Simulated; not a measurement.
# Cd4Sb6I2, a composed functional: a self-consistent calculation at fixed positions

Program: an electronic-structure code (development build), plane waves with its own PAW datasets. The cell is a known structure type with other elements put in, then strained and with its atoms displaced. It was generated, and needn't be a real material.

## Input

Lengths are in Å, energies in eV and positions fractional. Keys for the starting density, mixing and convergence are left out.

```yaml
crystal:
  lattice:
    - [4.389057, 5.077887, 0.060464]
    - [4.224466, -4.933162, 0.089656]
    - [1.361456, 0.04899, -8.103458]
  atoms:
    - { symbol: Cd, position: [0.392148, 0.113913, 0.712921] }
    - { symbol: Cd, position: [0.899664, 0.604167, 0.779013] }
    - { symbol: Cd, position: [0.624501, 0.899706, 0.296659] }
    - { symbol: Cd, position: [0.102014, 0.387416, 0.199309] }
    - { symbol: Sb, position: [0.166654, 0.083475, 0.032408] }
    - { symbol: Sb, position: [0.922465, 0.849047, 0.476303] }
    - { symbol: Sb, position: [0.838977, 0.922247, 0.969664] }
    - { symbol: Sb, position: [0.069496, 0.151145, 0.535389] }
    - { symbol: Sb, position: [0.785267, 0.194498, 0.749534] }
    - { symbol: Sb, position: [0.195748, 0.775019, 0.249316] }
    - { symbol: I, position: [0.382564, 0.64456, 0.741719] }
    - { symbol: I, position: [0.621593, 0.361736, 0.270048] }
kpoints:
  mp_grid: { grid: [3, 3, 3], shift: [0.5, 0.5, 0.0] }
magnetization:
  spin_polarized: false
scf:
  occupations: { method: fermi_dirac }
  lower_state_search: "off"
hamiltonian:
  pseudopotentials: { kind: paw }
  xc: { exchange: r2scan, correlation: pbesol }
basis:
  ecutwfc: 500
```

## Result

- Free energy: -87230.9939 eV per cell, -7269.2495 eV per atom (its zero depends on the PAW datasets)
- Energy extrapolated to zero smearing: -87230.9938 eV per cell
- Valence electrons: 204
- k-points at the start of the run: 14
- Spin: not polarised

Electrons near each atom are the smooth valence density's integral over a sphere (radii in Å: Cd 1.40, Sb 1.40, I 1.40). The spheres may overlap, only waves up to 11 Å⁻¹ are summed, and the values aren't ionic charges.

| Atom | Electrons |
|---|---|
| Cd 1 | 18.76 |
| Cd 2 | 18.76 |
| Cd 3 | 18.72 |
| Cd 4 | 18.84 |
| Sb 5 | 13.52 |
| Sb 6 | 13.76 |
| Sb 7 | 13.52 |
| Sb 8 | 13.76 |
| Sb 9 | 13.49 |
| Sb 10 | 13.37 |
| I 11 | 15.12 |
| I 12 | 15.12 |

Long-wave Fourier components of the smooth valence density, as its integral over the cell times exp(-iG·r), in electrons:

| h k l | d, Å | Re | Im |
|---|---|---|---|
| 0 0 1 | 8.126 | -3.30 | 1.84 |
| 1 0 0 | 6.590 | 24.5 | 2.34 |
| 0 1 0 | 6.386 | 25.7 | -1.36 |
| 1 0 1 | 5.446 | 1.93 | -5.73 |
| 0 1 1 | 5.304 | -1.99 | -0.17 |
| 1 -1 0 | 5.003 | 5.39 | 1.61 |
| 1 0 -1 | 4.844 | 9.95 | -2.29 |
| 0 1 -1 | 4.779 | -7.73 | -2.82 |
| 1 -1 1 | 4.273 | 18.9 | 1.00 |
| 1 1 0 | 4.258 | -12.2 | 5.04 |
| 1 -1 -1 | 4.248 | -20.5 | 2.30 |
| 0 0 2 | 4.063 | -60.6 | -2.21 |
| 1 1 1 | 4.025 | -0.40 | -1.88 |
| 1 0 2 | 3.659 | 4.81 | -7.30 |

This state isn't known to be the ground state.
